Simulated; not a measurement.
# MnK2TeO6, a composed functional +U: a self-consistent calculation at fixed positions

Program: an electronic-structure code (development build), plane waves with its own PAW datasets. The cell is a slab in vacuum. It was generated, and needn't be a real material.

## Input

Lengths are in Å, energies in eV and positions fractional. Keys for the starting density, mixing and convergence are left out.

```yaml
crystal:
  lattice:
    - [5.761936, 0.0, 0.0]
    - [3.187166, -4.816206, 0.0]
    - [0.0, 0.0, 20.76184693]
  atoms:
    - { symbol: Mn, position: [0.257895, 0.285877, 0.59059519] }
    - { symbol: K, position: [0.270776, 0.283323, 0.41610692] }
    - { symbol: K, position: [0.00216, 0.914377, 0.52712398] }
    - { symbol: Te, position: [0.651272, 0.646439, 0.45917717] }
    - { symbol: O, position: [0.919167, 0.45225, 0.51170002] }
    - { symbol: O, position: [0.489791, 0.905797, 0.51943502] }
    - { symbol: O, position: [0.784002, 0.779205, 0.41130738] }
    - { symbol: O, position: [0.788455, 0.307843, 0.40940481] }
    - { symbol: O, position: [0.332875, 0.784509, 0.41918719] }
    - { symbol: O, position: [0.48178, 0.458758, 0.51654475] }
kpoints:
  mp_grid: { grid: [4, 4, 1], shift: [0.0, 0.5, 0.0] }
magnetization:
  spin_polarized: false
scf:
  occupations: { method: fermi_dirac }
  lower_state_search: "off"
hamiltonian:
  pseudopotentials: { kind: paw }
  xc: { exchange: { pbe: 0.7, b88: 0.3 }, correlation: pbe }
  hubbard:
    projectors: all-electron-ortho-atomic
    sites: [{ species: Mn, l: d, u_eff: 1.36 }]
efield:
  axis: 3
  dipole_correction: true
basis:
  ecutwfc: 420
```

## Result

- Free energy: -17355.0065 eV per cell, -1735.5006 eV per atom (its zero depends on the PAW datasets)
- Energy extrapolated to zero smearing: -17354.7946 eV per cell
- Valence electrons: 85
- k-points at the start of the run: 8
- Spin: not polarised

Electrons near each atom are the smooth valence density's integral over a sphere (radii in Å: Mn 1.40, K 1.40, Te 1.40, O 0.95). The spheres may overlap, only waves up to 11 Å⁻¹ are summed, and the values aren't ionic charges.

| Atom | Electrons |
|---|---|
| Mn 1 | 13.71 |
| K 2 | 7.90 |
| K 3 | 7.88 |
| Te 4 | 17.02 |
| O 5 | 5.83 |
| O 6 | 5.76 |
| O 7 | 5.85 |
| O 8 | 5.47 |
| O 9 | 5.69 |
| O 10 | 5.44 |

Eigenvalues of the Hubbard occupation matrices (for one spin):

- Mn 1 3d: 0.08 0.10 0.89 0.90 0.92

Long-wave Fourier components of the smooth valence density, as the integral over the cell of the density times exp(-iG·r), in electrons:

| h k l | d, Å | Re | Im |
|---|---|---|---|
| 0 0 1 | 20.762 | -77.3 | -6.61 |
| 0 0 2 | 10.381 | 56.9 | 11.1 |
| 0 0 3 | 6.921 | -30.5 | -12.2 |
| 0 0 4 | 5.191 | 6.08 | 9.51 |
| 1 1 0 | 5.081 | -16.1 | -12.7 |
| 1 1 1 | 4.936 | 7.53 | 9.04 |
| 1 1 -1 | 4.936 | 19.6 | 15.8 |
| 0 1 0 | 4.816 | -11.5 | 0.00 |
| 1 0 0 | 4.805 | -8.19 | -1.92 |
| 0 1 1 | 4.692 | 18.3 | -0.20 |
| 0 1 -1 | 4.692 | 2.88 | -3.21 |
| 1 0 1 | 4.681 | 16.9 | 2.46 |
| 1 0 -1 | 4.681 | -1.42 | -1.63 |
| 1 1 2 | 4.564 | 3.72 | -6.45 |

This state isn't known to be the ground state. Spin polarisation was switched off, and a magnetic state may lie much lower.
